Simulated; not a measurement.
# O6Pb2TeCo, PBE: a self-consistent calculation at fixed positions

Program: an electronic-structure code (development build), plane waves with its own PAW datasets. The cell is a known structure type with other elements put in, at an estimated volume. It was generated, and needn't be a real material.

## Input

Lengths are in Å, energies in eV and positions fractional. Keys for the starting density, mixing and convergence are left out.

```yaml
crystal:
  lattice:
    - [0.0, 4.00534, 4.00534]
    - [4.00534, 0.0, 4.00534]
    - [4.00534, 4.00534, 0.0]
  atoms:
    - { symbol: O, position: [0.7393, 0.2607, 0.2607] }
    - { symbol: O, position: [0.2607, 0.7393, 0.2607] }
    - { symbol: O, position: [0.2607, 0.7393, 0.7393] }
    - { symbol: O, position: [0.7393, 0.2607, 0.7393] }
    - { symbol: O, position: [0.2607, 0.2607, 0.7393] }
    - { symbol: O, position: [0.7393, 0.7393, 0.2607] }
    - { symbol: Pb, position: [0.25, 0.25, 0.25] }
    - { symbol: Pb, position: [0.75, 0.75, 0.75] }
    - { symbol: Te, position: [0.5, 0.5, 0.5] }
    - { symbol: Co, position: [0.0, 0.0, 0.0] }
kpoints:
  mp_grid: { grid: [4, 4, 4], shift: [0.0, 0.0, 0.0] }
magnetization:
  spin_polarized: false
scf:
  occupations: { method: fermi_dirac }
  lower_state_search: "off"
hamiltonian:
  pseudopotentials: { kind: paw }
  xc: pbe
basis:
  ecutwfc: 420
```

## Result

- Free energy: -39317.1738 eV per cell, -3931.7174 eV per atom (its zero depends on the PAW datasets)
- Energy extrapolated to zero smearing: -39317.1123 eV per cell
- Valence electrons: 97
- k-points at the start of the run: 8
- Spin: not polarised

Electrons near each atom are the smooth valence density's integral over a sphere (radii in Å: O 0.95, Pb 1.40, Te 1.40, Co 1.39). The spheres may overlap, only waves up to 11 Å⁻¹ are summed, and the values aren't ionic charges.

| Atom | Electrons |
|---|---|
| O 1 | 5.72 |
| O 2 | 5.72 |
| O 3 | 5.72 |
| O 4 | 5.72 |
| O 5 | 5.72 |
| O 6 | 5.72 |
| Pb 7 | 11.73 |
| Pb 8 | 11.73 |
| Te 9 | 15.43 |
| Co 10 | 16.55 |

Long-wave Fourier components of the smooth valence density, as its integral over the cell times exp(-iG·r), in electrons:

| h k l | d, Å | Re | Im |
|---|---|---|---|
| 0 0 1 | 4.625 | 0.38 | 0.00 |
| 0 1 0 | 4.625 | 0.38 | 0.00 |
| 1 0 0 | 4.625 | 0.38 | 0.00 |
| 1 1 1 | 4.625 | 0.38 | 0.00 |
| 0 1 1 | 4.005 | 16.7 | 0.00 |
| 1 0 1 | 4.005 | 16.7 | 0.00 |
| 1 1 0 | 4.005 | 16.7 | 0.00 |
| 0 1 -1 | 2.832 | 26.3 | 0.00 |
| 1 0 -1 | 2.832 | 26.3 | 0.00 |
| 1 1 2 | 2.832 | 26.3 | 0.00 |
| 1 2 1 | 2.832 | 26.3 | 0.00 |
| 1 -1 0 | 2.832 | 26.3 | 0.00 |
| 2 1 1 | 2.832 | 26.3 | 0.00 |
| 1 1 -1 | 2.415 | 4.06 | 0.00 |

This state isn't known to be the ground state.
